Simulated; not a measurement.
# SO4Co, HSE06: a self-consistent calculation at fixed positions

Program: an electronic-structure code (development build), plane waves with its own PAW datasets. The cell is a known structure type with other elements put in, at an estimated volume. It was generated, and needn't be a real material.

## Input

Lengths are in Å, energies in eV and positions fractional. Keys for the starting density, mixing and convergence are left out.

```yaml
crystal:
  lattice:
    - [0.0, 3.5454, 3.5454]
    - [3.5454, 0.0, 3.5454]
    - [3.5454, 3.5454, 0.0]
  atoms:
    - { symbol: S, position: [0.0, 0.0, 0.0] }
    - { symbol: O, position: [0.88, 0.88, 0.88] }
    - { symbol: O, position: [0.88, 0.88, 0.36] }
    - { symbol: O, position: [0.36, 0.88, 0.88] }
    - { symbol: O, position: [0.88, 0.36, 0.88] }
    - { symbol: Co, position: [0.75, 0.75, 0.75], spin: 3.0 }
kpoints:
  mp_grid: { grid: [5, 5, 5], shift: [0, 0, 0] }
magnetization:
  spin_polarized: true
scf:
  occupations: { method: fermi_dirac }
hamiltonian:
  pseudopotentials: { kind: paw }
  xc: hse06
basis:
  ecutwfc: 420
```

## Result

- Free energy: -8288.5347 eV per cell, -1381.4224 eV per atom (its zero depends on the PAW datasets)
- Energy extrapolated to zero smearing: -8288.5347 eV per cell
- Valence electrons: 47
- k-points at the start of the run: 10
- Spin: collinear
- Total spin moment of the cell: about 3.0 μB

Electrons near each atom are the smooth valence density's integral over a sphere (radii in Å: S 1.32, O 0.95, Co 1.39). The spheres may overlap, only waves up to 11 Å⁻¹ are summed, and the values aren't ionic charges. The spin moments are the program's own, from other spheres that don't overlap.

| Atom | Electrons | Spin moment, μB |
|---|---|---|
| S 1 | 10.25 | 0.05 |
| O 2 | 6.24 | 0.06 |
| O 3 | 6.24 | 0.06 |
| O 4 | 6.24 | 0.06 |
| O 5 | 6.24 | 0.06 |
| Co 6 | 20.71 | 2.11 |

Long-wave Fourier components of the smooth valence density, as the integral over the cell of the density times exp(-iG·r), in electrons:

| h k l | d, Å | Re | Im |
|---|---|---|---|
| 0 0 1 | 4.094 | 11.4 | 20.7 |
| 0 1 0 | 4.094 | 11.4 | 20.7 |
| 1 0 0 | 4.094 | 11.4 | 20.7 |
| 1 1 1 | 4.094 | 11.4 | -20.7 |
| 0 1 1 | 3.545 | -9.30 | 0.00 |
| 1 0 1 | 3.545 | -9.30 | 0.00 |
| 1 1 0 | 3.545 | -9.30 | 0.00 |
| 0 1 -1 | 2.507 | 12.8 | 0.00 |
| 1 0 -1 | 2.507 | 12.8 | 0.00 |
| 1 1 2 | 2.507 | 12.8 | 0.00 |
| 1 2 1 | 2.507 | 12.8 | 0.00 |
| 1 -1 0 | 2.507 | 12.8 | 0.00 |
| 2 1 1 | 2.507 | 12.8 | 0.00 |
| 0 1 2 | 2.138 | -3.60 | -5.31 |

This state isn't known to be the ground state. A hybrid can settle in a wrong state on a partly filled d or f shell, so these values are doubtful.
